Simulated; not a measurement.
# Ge2Tb2, r2SCAN: a self-consistent calculation at fixed positions

Program: an electronic-structure code (development build), plane waves with its own PAW datasets. The cell matches entry 1539241 of the Crystallography Open Database, at 1.010 times its volume per atom.

## Input

Lengths are in Å, energies in eV and positions fractional. Keys for the starting density, mixing and convergence are left out.

```yaml
crystal:
  lattice:
    - [4.30028759, 5.35728884, 0.0]
    - [4.30028759, -5.35728884, 0.0]
    - [0.0, 0.0, -7.87213117]
  atoms:
    - { symbol: Ge, position: [0.41, 0.59, 0.75], spin: 0.0 }
    - { symbol: Ge, position: [0.59, 0.41, 0.25], spin: 0.0 }
    - { symbol: Tb, position: [0.1418, 0.8582, 0.75], spin: 6.0 }
    - { symbol: Tb, position: [0.8582, 0.1418, 0.25], spin: 6.0 }
kpoints:
  mp_grid: { grid: [3, 3, 3], shift: [0.0, 0.0, 0.0] }
magnetization:
  spin_polarized: true
scf:
  occupations: { method: tetrahedron }
hamiltonian:
  pseudopotentials: { kind: paw }
  xc: r2scan
basis:
  ecutwfc: 500
```

## Result

- Free energy: -28510.9794 eV per cell, -7127.7448 eV per atom (its zero depends on the PAW datasets)
- Valence electrons: 66
- k-points at the start of the run: 14 (the crystal's symmetry wasn't imposed)
- Spin: collinear
- Total spin moment of the cell: about 14.0 μB

Electrons near each atom are the smooth valence density's integral over a sphere (radii in Å: Ge 1.40, Tb 1.40). The spheres may overlap, only waves up to 11 Å⁻¹ are summed, and the values aren't ionic charges. The spin moments are the program's own, from other spheres that don't overlap.

| Atom | Electrons | Spin moment, μB |
|---|---|---|
| Ge 1 | 12.49 | 0.49 |
| Ge 2 | 12.49 | 0.49 |
| Tb 3 | 16.64 | 5.64 |
| Tb 4 | 16.64 | 5.64 |

Long-wave Fourier components of the smooth valence density, as its integral over the cell times exp(-iG·r), in electrons:

| h k l | d, Å | Re | Im |
|---|---|---|---|
| 0 1 0 | 6.707 | -1.15 | 0.00 |
| 1 0 0 | 6.707 | -1.15 | 0.00 |
| 1 -1 0 | 5.357 | 3.71 | 0.00 |
| 0 1 1 | 5.105 | -36.7 | 0.00 |
| 0 1 -1 | 5.105 | 36.7 | 0.00 |
| 1 0 1 | 5.105 | 36.7 | 0.00 |
| 1 0 -1 | 5.105 | -36.7 | 0.00 |
| 1 -1 1 | 4.429 | 7.05 | 0.00 |
| 1 -1 -1 | 4.429 | -7.05 | 0.00 |
| 1 1 0 | 4.300 | 51.7 | -0.02 |
| 0 0 2 | 3.936 | -49.4 | 0.00 |
| 0 1 2 | 3.395 | 1.40 | -0.01 |
| 0 1 -2 | 3.395 | 1.40 | -0.01 |
| 1 0 2 | 3.395 | 1.40 | -0.01 |

A later search on this cell and these settings reached a state 58 meV per atom lower, so the state above isn't the ground state. An open f shell has many self-consistent states, and a run often ends in a higher one.
